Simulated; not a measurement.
# Si2Os2Sm, r2SCAN: a self-consistent calculation at fixed positions

Program: an electronic-structure code (development build), plane waves with its own PAW datasets. The cell is a known structure type with other elements put in, then strained and with its atoms displaced. It was generated, and needn't be a real material.

## Input

Lengths are in Å, energies in eV and positions fractional. Keys for the starting density, mixing and convergence are left out.

```yaml
crystal:
  lattice:
    - [-0.032293, 4.116302, 0.003828]
    - [4.248998, -0.032293, 0.059178]
    - [2.039006, 2.037519, -4.742106]
  atoms:
    - { symbol: Si, position: [0.357777, 0.384463, 0.238707] }
    - { symbol: Si, position: [0.614158, 0.6004, 0.765697] }
    - { symbol: Os, position: [0.747723, 0.263461, 0.489265] }
    - { symbol: Os, position: [0.232222, 0.742476, 0.509155] }
    - { symbol: Sm, position: [0.020368, 0.001132, 0.981297] }
kpoints:
  mp_grid: { grid: [5, 5, 4], shift: [0.5, 0.5, 0.0] }
magnetization:
  spin_polarized: false
scf:
  occupations: { method: methfessel_paxton, width: 0.2146 }
hamiltonian:
  pseudopotentials: { kind: paw }
  xc: r2scan
basis:
  ecutwfc: 500
```

## Result

- Free energy: -32329.6463 eV per cell, -6465.9293 eV per atom (its zero depends on the PAW datasets)
- Energy extrapolated to zero smearing: -32329.6493 eV per cell
- Valence electrons: 56
- k-points at the start of the run: 51
- Spin: not polarised

Electrons near each atom are the smooth valence density's integral over a sphere (radii in Å: Si 1.40, Os 1.40, Sm 1.40). The spheres may overlap, only waves up to 11 Å⁻¹ are summed, and the values aren't ionic charges.

| Atom | Electrons |
|---|---|
| Si 1 | 4.14 |
| Si 2 | 4.13 |
| Os 3 | 15.10 |
| Os 4 | 15.08 |
| Sm 5 | 13.75 |

Long-wave Fourier components of the smooth valence density, as the integral over the cell of the density times exp(-iG·r), in electrons:

| h k l | d, Å | Re | Im |
|---|---|---|---|
| 0 0 1 | 4.772 | -12.9 | 1.30 |
| 0 1 0 | 3.922 | 6.27 | -0.19 |
| 0 1 1 | 3.840 | 8.08 | 1.09 |
| 1 0 0 | 3.783 | 9.04 | -1.51 |
| 1 0 1 | 3.776 | 8.01 | -0.31 |
| 1 -1 0 | 2.979 | -7.42 | -2.45 |
| 1 1 1 | 2.933 | -7.30 | -0.76 |
| 0 1 -1 | 2.582 | 9.98 | -0.91 |
| 1 -1 1 | 2.548 | 22.4 | 1.27 |
| 1 1 0 | 2.523 | 21.9 | -0.29 |
| 1 0 -1 | 2.520 | 5.99 | -1.75 |
| 1 0 2 | 2.514 | 6.56 | 0.71 |
| 0 1 2 | 2.512 | 8.52 | 1.61 |
| 1 -1 -1 | 2.506 | 21.4 | -0.53 |

This state isn't known to be the ground state. Spin polarisation was switched off, and a magnetic state may lie much lower.
